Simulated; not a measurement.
# Dy4Ge8B4, r2SCAN: a self-consistent calculation at fixed positions

Program: an electronic-structure code (development build), plane waves with its own PAW datasets. The cell is a known structure type with other elements put in, at an estimated volume. It was generated, and needn't be a real material.

## Input

Lengths are in Å, energies in eV and positions fractional. Keys for the starting density, mixing and convergence are left out.

```yaml
crystal:
  lattice:
    - [0.0, 8.72457652, 0.0]
    - [4.11244537, 0.0, 0.0]
    - [2.05622319, 4.36228876, -7.74823516]
  atoms:
    - { symbol: Dy, position: [0.70813, 0.20813, 0.58374] }
    - { symbol: Dy, position: [0.29187, 0.79187, 0.41626] }
    - { symbol: Dy, position: [0.28309, 0.0, 0.0] }
    - { symbol: Dy, position: [0.71691, 0.0, 0.0] }
    - { symbol: Ge, position: [0.91432, 0.41432, 0.17136] }
    - { symbol: Ge, position: [0.08568, 0.58568, 0.82864] }
    - { symbol: Ge, position: [0.57863, 0.57863, 0.84274] }
    - { symbol: Ge, position: [0.42137, 0.42137, 0.15726] }
    - { symbol: Ge, position: [0.34978, 0.19068, 0.61864] }
    - { symbol: Ge, position: [0.03158, 0.19068, 0.61864] }
    - { symbol: Ge, position: [0.65022, 0.80932, 0.38136] }
    - { symbol: Ge, position: [0.96842, 0.80932, 0.38136] }
    - { symbol: B, position: [0.5818, 0.3466, 0.3068] }
    - { symbol: B, position: [0.1114, 0.3466, 0.3068] }
    - { symbol: B, position: [0.4182, 0.6534, 0.6932] }
    - { symbol: B, position: [0.8886, 0.6534, 0.6932] }
kpoints:
  mp_grid: { grid: [3, 5, 3], shift: [0.0, 0.5, 0.5] }
magnetization:
  spin_polarized: false
scf:
  occupations: { method: methfessel_paxton, width: 0.0478 }
hamiltonian:
  pseudopotentials: { kind: paw }
  xc: r2scan
basis:
  ecutwfc: 500
```

## Result

- Free energy: -77501.6516 eV per cell, -4843.8532 eV per atom (its zero depends on the PAW datasets)
- Energy extrapolated to zero smearing: -77501.6511 eV per cell
- Valence electrons: 204
- k-points at the start of the run: 23 (the crystal's symmetry wasn't imposed)
- Spin: not polarised

Electrons near each atom are the smooth valence density's integral over a sphere (radii in Å: Dy 1.40, Ge 1.40, B 1.15). The spheres may overlap, only waves up to 11 Å⁻¹ are summed, and the values aren't ionic charges.

| Atom | Electrons |
|---|---|
| Dy 1 | 17.98 |
| Dy 2 | 17.98 |
| Dy 3 | 17.82 |
| Dy 4 | 17.82 |
| Ge 5 | 12.82 |
| Ge 6 | 12.83 |
| Ge 7 | 13.21 |
| Ge 8 | 13.21 |
| Ge 9 | 13.07 |
| Ge 10 | 13.07 |
| Ge 11 | 13.07 |
| Ge 12 | 13.07 |
| B 13 | 2.50 |
| B 14 | 2.50 |
| B 15 | 2.49 |
| B 16 | 2.49 |

Long-wave Fourier components of the smooth valence density, as its integral over the cell times exp(-iG·r), in electrons:

| h k l | d, Å | Re | Im |
|---|---|---|---|
| 0 0 1 | 7.748 | -10.4 | 0.00 |
| 1 0 1 | 7.603 | -7.97 | 0.00 |
| 1 0 0 | 7.603 | -7.97 | 0.00 |
| 1 0 2 | 4.445 | -8.89 | -0.01 |
| 1 0 -1 | 4.445 | -8.89 | 0.01 |
| 2 0 1 | 4.362 | 21.7 | 0.00 |
| 0 1 1 | 3.975 | 10.8 | -0.01 |
| 0 1 0 | 3.975 | 10.8 | 0.01 |
| 0 0 2 | 3.874 | 21.1 | 0.01 |
| 2 0 2 | 3.801 | -13.8 | 0.01 |
| 2 0 0 | 3.801 | -13.8 | -0.01 |
| 1 -1 0 | 3.720 | -10.8 | 0.01 |
| 1 1 1 | 3.720 | -10.8 | -0.01 |
| 1 1 2 | 3.353 | 2.88 | 0.01 |

This state isn't known to be the ground state.
